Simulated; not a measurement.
# Tl3AgRhNd3, r2SCAN +U: a self-consistent calculation at fixed positions

Program: an electronic-structure code (development build), plane waves with its own PAW datasets. The cell is a stack of two films. It was generated, and needn't be a real material.

## Input

Lengths are in Å, energies in eV and positions fractional. Keys for the starting density, mixing and convergence are left out.

```yaml
crystal:
  lattice:
    - [5.044527, 0.036327, -3.8e-05]
    - [-0.036327, -4.98553, -0.002988]
    - [-6.9e-05, 0.005421, 8.94347]
  atoms:
    - { symbol: Tl, position: [0.735769, 0.453848, 0.100873] }
    - { symbol: Tl, position: [0.239057, 0.941609, 0.095103] }
    - { symbol: Ag, position: [0.700799, 0.937887, 0.282867] }
    - { symbol: Rh, position: [0.21884, 0.463712, 0.292607], spin: 1.0 }
    - { symbol: Tl, position: [0.181843, 0.019659, 0.577357] }
    - { symbol: Nd, position: [0.682397, 0.509839, 0.561908], spin: 3.0 }
    - { symbol: Nd, position: [0.68672, 0.00322, 0.853838], spin: 3.0 }
    - { symbol: Nd, position: [0.188413, 0.49742, 0.84552], spin: 3.0 }
kpoints:
  mp_grid: { grid: [4, 4, 2], shift: [0.0, 0.5, 0.0] }
magnetization:
  spin_polarized: true
scf:
  occupations: { method: fermi_dirac, width: 0.0318 }
hamiltonian:
  pseudopotentials: { kind: paw }
  xc: r2scan
  hubbard:
    projectors: all-electron-ortho-atomic
    sites:
      - { species: Nd, l: f, u_eff: 5.87 }
      - { species: Rh, l: d, u_eff: 0.65 }
basis:
  ecutwfc: 500
```

## Result

- Free energy: -70429.3754 eV per cell, -8803.6719 eV per atom (its zero depends on the PAW datasets)
- Energy extrapolated to zero smearing: -70429.3660 eV per cell
- Valence electrons: 117
- k-points at the start of the run: 16
- Spin: collinear
- Total spin moment of the cell: about 11.3 μB

Electrons near each atom are the smooth valence density's integral over a sphere (radii in Å: Tl 1.40, Ag 1.40, Rh 1.40, Nd 1.40). The spheres may overlap, only waves up to 11 Å⁻¹ are summed, and the values aren't ionic charges. The spin moments are the program's own, from other spheres that don't overlap.

| Atom | Electrons | Spin moment, μB |
|---|---|---|
| Tl 1 | 11.35 | 0.00 |
| Tl 2 | 11.36 | -0.01 |
| Ag 3 | 17.94 | 0.00 |
| Rh 4 | 15.90 | -0.02 |
| Tl 5 | 11.30 | -0.05 |
| Nd 6 | 11.36 | 3.33 |
| Nd 7 | 11.51 | 3.41 |
| Nd 8 | 11.50 | 3.42 |

Long-wave Fourier components of the smooth valence density, as its integral over the cell times exp(-iG·r), in electrons:

| h k l | d, Å | Re | Im |
|---|---|---|---|
| 0 0 1 | 8.944 | 4.08 | -16.3 |
| 1 0 0 | 5.044 | -2.42 | 1.28 |
| 0 1 0 | 4.985 | 0.75 | 2.67 |
| 0 0 2 | 4.472 | -13.6 | -1.28 |
| 1 0 -1 | 4.394 | -2.94 | -2.13 |
| 1 0 1 | 4.394 | 2.87 | 3.09 |
| 0 1 -1 | 4.357 | -2.55 | 0.76 |
| 0 1 1 | 4.352 | 4.85 | 0.27 |
| 1 -1 0 | 3.572 | -0.62 | 11.0 |
| 1 1 0 | 3.520 | -8.28 | 6.27 |
| 1 0 -2 | 3.346 | 1.80 | -0.06 |
| 1 0 2 | 3.346 | 0.71 | -2.18 |
| 0 1 -2 | 3.331 | -0.89 | -0.82 |
| 0 1 2 | 3.327 | -1.92 | -3.69 |

This state isn't known to be the ground state. An open f shell has many self-consistent states, and a run often ends in a higher one.
